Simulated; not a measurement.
# CuRbNa2O2, a composed functional: a self-consistent calculation at fixed positions

Program: an electronic-structure code (development build), plane waves with its own PAW datasets. The cell is a known structure type with other elements put in, then strained and with its atoms displaced. It was generated, and needn't be a real material.

## Input

Lengths are in Å, energies in eV and positions fractional. Keys for the starting density, mixing and convergence are left out.

```yaml
crystal:
  lattice:
    - [-0.010082, 4.470039, 0.013362]
    - [4.538271, -0.010082, 0.00779]
    - [2.25429, 2.213162, -5.606322]
  atoms:
    - { symbol: Cu, position: [0.991718, 0.989103, 0.007316] }
    - { symbol: Rb, position: [0.573576, 0.584462, 0.835346] }
    - { symbol: Na, position: [0.278295, 0.757197, 0.464017] }
    - { symbol: Na, position: [0.778784, 0.272347, 0.468718] }
    - { symbol: O, position: [0.836616, 0.831399, 0.323093] }
    - { symbol: O, position: [0.159035, 0.175477, 0.682305] }
kpoints:
  mp_grid: { grid: [3, 3, 2], shift: [0, 0, 0] }
magnetization:
  spin_polarized: false
scf:
  occupations: { method: fermi_dirac, width: 0.0174 }
hamiltonian:
  pseudopotentials: { kind: paw }
  xc: { preset: r2scan0, exx: 0.113 }
basis:
  ecutwfc: 500
```

## Result

The hybrid ran on the mesh above. Its free energy and density were then corrected to a 4×4×3 mesh, by adding the change that an r2SCAN run showed between the two meshes.

- Free energy: -14023.7188 eV per cell, -2337.2865 eV per atom (its zero depends on the PAW datasets)
- Valence electrons: 58
- k-points at the start of the run: 10
- Spin: not polarised

Electrons near each atom are the smooth valence density's integral over a sphere (radii in Å: Cu 1.40, Rb 1.40, Na 1.40, O 0.95). The spheres may overlap, only waves up to 11 Å⁻¹ are summed, and the values aren't ionic charges.

| Atom | Electrons |
|---|---|
| Cu 1 | 19.25 |
| Rb 2 | 7.47 |
| Na 3 | 8.33 |
| Na 4 | 8.31 |
| O 5 | 5.67 |
| O 6 | 5.62 |

Long-wave Fourier components of the smooth valence density, as the integral over the cell of the density times exp(-iG·r), in electrons:

| h k l | d, Å | Re | Im |
|---|---|---|---|
| 0 0 1 | 5.617 | 0.31 | 1.87 |
| 0 1 0 | 4.213 | 15.8 | 4.03 |
| 0 1 1 | 4.203 | 18.8 | -2.58 |
| 1 0 0 | 4.162 | 17.0 | 3.51 |
| 1 0 1 | 4.145 | 17.2 | -3.04 |
| 1 -1 0 | 3.192 | 15.3 | 1.57 |
| 1 1 1 | 3.178 | 15.2 | 1.89 |
| 0 1 -1 | 2.893 | 5.63 | 5.55 |
| 0 1 2 | 2.883 | 4.42 | -4.13 |
| 1 0 -1 | 2.879 | 5.19 | 5.01 |
| 1 0 2 | 2.862 | 5.93 | -4.22 |
| 0 0 2 | 2.808 | 18.7 | 7.61 |
| 1 -1 -1 | 2.777 | 25.3 | -6.64 |
| 1 1 0 | 2.774 | 24.0 | -4.90 |

This state isn't known to be the ground state.
